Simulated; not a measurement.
# Y2Ru4Ge4, a composed functional: a self-consistent calculation at fixed positions

Program: an electronic-structure code (development build), plane waves with its own PAW datasets. The cell is a slab in vacuum. It was generated, and needn't be a real material.

## Input

Lengths are in Å, energies in eV and positions fractional. Keys for the starting density, mixing and convergence are left out.

```yaml
crystal:
  lattice:
    - [4.337727, 0.0, 0.0]
    - [-0.03195, -4.1937, 0.0]
    - [0.0, 0.0, 20.405594]
  atoms:
    - { symbol: "Y", position: [0.020217, 0.061084, 0.043054] }
    - { symbol: "Y", position: [0.502745, 0.481695, 0.286285] }
    - { symbol: Ru, position: [0.551441, 0.005743, 0.164372] }
    - { symbol: Ru, position: [0.965299, 0.473275, 0.421049] }
    - { symbol: Ru, position: [0.985309, 0.520037, 0.156373] }
    - { symbol: Ru, position: [0.415452, 0.900487, 0.410024] }
    - { symbol: Ge, position: [0.587132, 0.597263, 0.10902] }
    - { symbol: Ge, position: [0.966045, 0.917605, 0.337546] }
    - { symbol: Ge, position: [0.008287, 0.013108, 0.222198] }
    - { symbol: Ge, position: [0.421628, 0.361556, 0.473316] }
kpoints:
  mp_grid: { grid: [4, 4, 1], shift: [0.5, 0.5, 0.0] }
magnetization:
  spin_polarized: false
scf:
  occupations: { method: cold, width: 0.05 }
  lower_state_search: "off"
hamiltonian:
  pseudopotentials: { kind: paw }
  xc: { exchange: r2scan, correlation: pbesol }
basis:
  ecutwfc: 500
```

## Result

- Free energy: -48557.4249 eV per cell, -4855.7425 eV per atom (its zero depends on the PAW datasets)
- Energy extrapolated to zero smearing: -48557.4266 eV per cell
- Valence electrons: 142
- k-points at the start of the run: 8
- Spin: not polarised

Electrons near each atom are the smooth valence density's integral over a sphere (radii in Å: Y 1.40, Ru 1.40, Ge 1.40). The spheres may overlap, only waves up to 11 Å⁻¹ are summed, and the values aren't ionic charges.

| Atom | Electrons |
|---|---|
| Y 1 | 8.70 |
| Y 2 | 8.74 |
| Ru 3 | 15.64 |
| Ru 4 | 15.10 |
| Ru 5 | 15.68 |
| Ru 6 | 15.19 |
| Ge 7 | 14.38 |
| Ge 8 | 13.27 |
| Ge 9 | 13.52 |
| Ge 10 | 13.24 |

Long-wave Fourier components of the smooth valence density, as its integral over the cell times exp(-iG·r), in electrons:

| h k l | d, Å | Re | Im |
|---|---|---|---|
| 0 0 1 | 20.406 | -10.3 | -92.6 |
| 0 0 2 | 10.203 | -2.08 | -3.20 |
| 0 0 3 | 6.802 | -26.9 | -39.2 |
| 0 0 4 | 5.101 | -21.7 | 30.2 |
| 1 0 0 | 4.338 | 4.60 | 3.26 |
| 1 0 1 | 4.243 | 12.4 | 5.27 |
| 1 0 -1 | 4.243 | -0.58 | 21.3 |
| 0 1 0 | 4.194 | 1.92 | 5.50 |
| 0 1 1 | 4.108 | 14.9 | -2.78 |
| 0 1 -1 | 4.108 | -2.65 | 11.9 |
| 0 0 5 | 4.081 | 9.71 | -0.09 |
| 1 0 2 | 3.992 | 0.47 | -3.72 |
| 1 0 -2 | 3.992 | -24.2 | -13.3 |
| 0 1 2 | 3.879 | -16.1 | -3.66 |

This state isn't known to be the ground state.
